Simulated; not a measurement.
# TlSi2, a composed functional: a self-consistent calculation at fixed positions

Program: an electronic-structure code (development build), plane waves with its own PAW datasets. The cell is a known structure type with other elements put in, at an estimated volume. It was generated, and needn't be a real material.

## Input

Lengths are in Å, energies in eV and positions fractional. Keys for the starting density, mixing and convergence are left out.

```yaml
crystal:
  lattice:
    - [1.984324, 3.436951, 0.0]
    - [-1.984324, 3.436951, 0.0]
    - [0.0, 0.0, 4.525274]
  atoms:
    - { symbol: Tl, position: [0.0, 0.0, 0.0] }
    - { symbol: Si, position: [0.3333, 0.3334, 0.5] }
    - { symbol: Si, position: [0.6666, 0.6667, 0.5] }
kpoints:
  mp_grid: { grid: [5, 5, 4], shift: [0.0, 0.0, 0.0] }
magnetization:
  spin_polarized: false
scf:
  occupations: { method: cold, width: 0.1014 }
  lower_state_search: "off"
hamiltonian:
  pseudopotentials: { kind: paw }
  xc: { exchange: r2scan, correlation: pbe }
basis:
  ecutwfc: 500
```

## Result

- Free energy: -12733.6645 eV per cell, -4244.5548 eV per atom (its zero depends on the PAW datasets)
- Energy extrapolated to zero smearing: -12733.6634 eV per cell
- Valence electrons: 21
- k-points at the start of the run: 27
- Spin: not polarised

Electrons near each atom are the smooth valence density's integral over a sphere (radii in Å: Tl 1.40, Si 1.40). The spheres may overlap, only waves up to 11 Å⁻¹ are summed, and the values aren't ionic charges.

| Atom | Electrons |
|---|---|
| Tl 1 | 11.29 |
| Si 2 | 3.56 |
| Si 3 | 3.56 |

Long-wave Fourier components of the smooth valence density, as its integral over the cell times exp(-iG·r), in electrons:

| h k l | d, Å | Re | Im |
|---|---|---|---|
| 0 0 1 | 4.525 | 5.05 | 0.00 |
| 1 1 0 | 3.437 | 6.40 | 0.00 |
| 0 1 0 | 3.437 | 6.40 | 0.00 |
| 1 0 0 | 3.437 | 6.40 | 0.00 |
| 1 1 1 | 2.737 | 7.06 | 0.00 |
| 1 1 -1 | 2.737 | 7.06 | 0.00 |
| 0 1 1 | 2.737 | 7.06 | 0.00 |
| 0 1 -1 | 2.737 | 7.06 | 0.00 |
| 1 0 1 | 2.737 | 7.06 | 0.00 |
| 1 0 -1 | 2.737 | 7.06 | 0.00 |
| 0 0 2 | 2.263 | 5.29 | 0.00 |
| 1 2 0 | 1.984 | 3.63 | 0.00 |
| 2 1 0 | 1.984 | 3.63 | 0.00 |
| 1 -1 0 | 1.984 | 3.63 | 0.00 |

This state isn't known to be the ground state.
